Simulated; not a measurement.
# Hg8I4O4, a composed functional: a self-consistent calculation at fixed positions

Program: an electronic-structure code (development build), plane waves with its own PAW datasets. The cell is strained, with displaced atoms. It was generated, and needn't be a real material.

## Input

Lengths are in Å, energies in eV and positions fractional. Keys for the starting density, mixing and convergence are left out.

```yaml
crystal:
  lattice:
    - [0.020195, 6.876403, 0.033968]
    - [8.838777, -3.41274, -0.109023]
    - [1.424469, -0.028037, -6.601513]
  atoms:
    - { symbol: Hg, position: [0.768363, 0.817538, 0.788374] }
    - { symbol: Hg, position: [0.871094, 0.158691, 0.747311] }
    - { symbol: Hg, position: [0.245068, 0.159413, 0.218201] }
    - { symbol: Hg, position: [0.085394, 0.889737, 0.261328] }
    - { symbol: Hg, position: [0.313437, 0.488376, 0.784526] }
    - { symbol: Hg, position: [0.833124, 0.480754, 0.749163] }
    - { symbol: Hg, position: [0.625416, 0.508902, 0.165607] }
    - { symbol: Hg, position: [0.102848, 0.466848, 0.305376] }
    - { symbol: I, position: [0.503166, 0.244934, 0.634196] }
    - { symbol: I, position: [0.213065, 0.781855, 0.880143] }
    - { symbol: I, position: [0.56395, 0.768901, 0.353245] }
    - { symbol: I, position: [0.788945, 0.232964, 0.187897] }
    - { symbol: O, position: [0.678156, 0.595446, 0.824209] }
    - { symbol: O, position: [0.071461, 0.408894, 0.670961] }
    - { symbol: O, position: [0.323564, 0.378876, 0.159472] }
    - { symbol: O, position: [0.914511, 0.598876, 0.389056] }
kpoints:
  mp_grid: { grid: [3, 2, 3], shift: [0.5, 0.0, 0.5] }
magnetization:
  spin_polarized: false
scf:
  occupations: { method: fermi_dirac, width: 0.0667 }
  lower_state_search: "off"
hamiltonian:
  pseudopotentials: { kind: paw }
  xc: { exchange: slater, correlation: pbe }
basis:
  ecutwfc: 420
```

## Result

- Free energy: -138784.0752 eV per cell, -8674.0047 eV per atom (its zero depends on the PAW datasets)
- Energy extrapolated to zero smearing: -138784.0747 eV per cell
- Valence electrons: 252
- k-points at the start of the run: 10
- Spin: not polarised

Electrons near each atom are the smooth valence density's integral over a sphere (radii in Å: Hg 1.40, I 1.40, O 0.95). The spheres may overlap, only waves up to 11 Å⁻¹ are summed, and the values aren't ionic charges.

| Atom | Electrons |
|---|---|
| Hg 1 | 18.65 |
| Hg 2 | 18.48 |
| Hg 3 | 18.95 |
| Hg 4 | 18.60 |
| Hg 5 | 18.89 |
| Hg 6 | 18.89 |
| Hg 7 | 18.62 |
| Hg 8 | 18.51 |
| I 9 | 15.03 |
| I 10 | 14.97 |
| I 11 | 14.96 |
| I 12 | 15.03 |
| O 13 | 5.70 |
| O 14 | 5.72 |
| O 15 | 5.65 |
| O 16 | 5.36 |

Long-wave Fourier components of the smooth valence density, as the integral over the cell of the density times exp(-iG·r), in electrons:

| h k l | d, Å | Re | Im |
|---|---|---|---|
| 0 1 0 | 8.630 | -43.1 | -9.62 |
| 0 0 1 | 6.586 | 9.03 | 0.19 |
| 1 0 0 | 6.405 | 17.1 | 11.2 |
| 1 -1 0 | 6.371 | 13.7 | -3.00 |
| 0 1 1 | 5.903 | -6.52 | -5.75 |
| 1 -1 -1 | 4.802 | 27.5 | 6.26 |
| 1 0 1 | 4.769 | -30.2 | -4.23 |
| 0 1 -1 | 4.753 | 3.76 | 16.3 |
| 1 0 -1 | 4.433 | 28.7 | -0.86 |
| 1 1 0 | 4.430 | 6.33 | -6.02 |
| 1 -2 0 | 4.396 | 3.78 | -22.9 |
| 1 -1 1 | 4.385 | -7.91 | -17.5 |
| 0 2 0 | 4.315 | -3.70 | 13.8 |
| 0 2 1 | 4.042 | 4.71 | -3.14 |

This state isn't known to be the ground state.
